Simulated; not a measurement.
# NaScC2, PBE: a self-consistent calculation at fixed positions

Program: an electronic-structure code (development build), plane waves with its own PAW datasets. The cell is a known structure type with other elements put in, at an estimated volume. It was generated, and needn't be a real material.

## Input

Lengths are in Å, energies in eV and positions fractional. Keys for the starting density, mixing and convergence are left out.

```yaml
crystal:
  lattice:
    - [3.199714, 0.0, 0.0]
    - [-1.599857, 2.771038, 0.0]
    - [0.0, -1.847355, 5.481082]
  atoms:
    - { symbol: Na, position: [0.5, 0.0, 0.5] }
    - { symbol: Sc, position: [0.0, 0.0, 0.0] }
    - { symbol: C, position: [0.262, 0.524, 0.786] }
    - { symbol: C, position: [0.738, 0.476, 0.214] }
kpoints:
  mp_grid: { grid: [7, 7, 4], shift: [0.0, 0.5, 0.5] }
magnetization:
  spin_polarized: false
scf:
  occupations: { method: fermi_dirac }
  lower_state_search: "off"
hamiltonian:
  pseudopotentials: { kind: paw }
  xc: pbe
basis:
  ecutwfc: 420
```

## Result

- Free energy: -4119.0659 eV per cell, -1029.7665 eV per atom (its zero depends on the PAW datasets)
- Energy extrapolated to zero smearing: -4119.0247 eV per cell
- Valence electrons: 28
- k-points at the start of the run: 56
- Spin: not polarised

Electrons near each atom are the smooth valence density's integral over a sphere (radii in Å: Na 1.40, Sc 1.40, C 1.06). The spheres may overlap, only waves up to 11 Å⁻¹ are summed, and the values aren't ionic charges.

| Atom | Electrons |
|---|---|
| Na 1 | 8.67 |
| Sc 2 | 10.35 |
| C 3 | 3.53 |
| C 4 | 3.53 |

Long-wave Fourier components of the smooth valence density, as its integral over the cell times exp(-iG·r), in electrons:

| h k l | d, Å | Re | Im |
|---|---|---|---|
| 0 0 1 | 5.481 | 2.62 | 0.00 |
| 0 0 2 | 2.740 | 8.56 | 0.00 |
| 0 1 -1 | 2.732 | -0.86 | 0.00 |
| 1 0 0 | 2.732 | -0.87 | 0.00 |
| 1 -1 0 | 2.732 | -0.87 | 0.00 |
| 0 1 0 | 2.626 | 8.09 | 0.00 |
| 1 0 -1 | 2.626 | 8.07 | 0.00 |
| 1 -1 1 | 2.626 | 8.07 | 0.00 |
| 0 1 -2 | 2.298 | 13.7 | 0.00 |
| 1 0 1 | 2.298 | 13.7 | 0.00 |
| 1 -1 -1 | 2.298 | 13.7 | 0.00 |
| 0 1 1 | 2.119 | -2.13 | 0.00 |
| 1 0 -2 | 2.119 | -2.13 | 0.00 |
| 1 -1 2 | 2.119 | -2.13 | 0.00 |

This state isn't known to be the ground state.
